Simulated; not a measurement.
# Tl2Na2, PBE with spin-orbit coupling: a self-consistent calculation at fixed positions

Program: an electronic-structure code (development build), plane waves with its own PAW datasets. The cell is strained, with displaced atoms. It was generated, and needn't be a real material.

## Input

Lengths are in Å, energies in eV and positions fractional. Keys for the starting density, mixing and convergence are left out.

```yaml
crystal:
  lattice:
    - [0.021036, 3.705526, 3.751058]
    - [3.877993, 0.046814, 3.725281]
    - [3.793808, 3.595564, 0.130998]
  atoms:
    - { symbol: Tl, position: [0.488787, 0.48804, 0.523867] }
    - { symbol: Tl, position: [0.746714, 0.716553, 0.794352] }
    - { symbol: Na, position: [0.019117, 0.942873, 0.082873] }
    - { symbol: Na, position: [0.282687, 0.203636, 0.259376] }
kpoints:
  mp_grid: { grid: [4, 4, 4], shift: [0.5, 0.5, 0.5] }
magnetization:
  noncollinear: true
  spin_orbit: true
scf:
  occupations: { method: fermi_dirac }
hamiltonian:
  pseudopotentials: { kind: paw_fr }
  xc: pbe
basis:
  ecutwfc: 420
```

## Result

- Free energy: -25933.2733 eV per cell, -6483.3183 eV per atom (its zero depends on the PAW datasets)
- Energy extrapolated to zero smearing: -25933.2582 eV per cell
- Valence electrons: 44
- k-points at the start of the run: 32
- Spin: spinor wavefunctions, with every site's spin moment under 0.01 μB

Electrons near each atom are the smooth valence density's integral over a sphere (radii in Å: Tl 1.40, Na 1.40). The spheres may overlap, only waves up to 11 Å⁻¹ are summed, and the values aren't ionic charges.

| Atom | Electrons |
|---|---|
| Tl 1 | 11.35 |
| Tl 2 | 11.35 |
| Na 3 | 8.30 |
| Na 4 | 8.29 |

Long-wave Fourier components of the smooth valence density, as its integral over the cell times exp(-iG·r), in electrons:

| h k l | d, Å | Re | Im |
|---|---|---|---|
| 1 1 1 | 4.356 | -2.90 | -3.99 |
| 1 0 0 | 4.325 | -3.68 | 0.50 |
| 0 1 0 | 4.277 | -2.13 | 3.92 |
| 0 0 1 | 4.152 | -0.57 | -0.88 |
| 0 1 1 | 3.824 | 0.10 | -2.91 |
| 1 1 0 | 3.669 | -0.05 | 0.39 |
| 1 0 1 | 3.624 | -0.93 | -0.96 |
| 1 2 1 | 2.686 | 24.3 | 3.86 |
| 1 -1 0 | 2.654 | 22.9 | -7.04 |
| 2 1 1 | 2.636 | 23.7 | -3.34 |
| 1 0 -1 | 2.610 | 23.1 | 4.48 |
| 1 1 2 | 2.607 | 21.8 | -7.42 |
| 0 1 -1 | 2.524 | 19.9 | 10.6 |
| 0 2 1 | 2.306 | -1.32 | 1.46 |

This state isn't known to be the ground state.
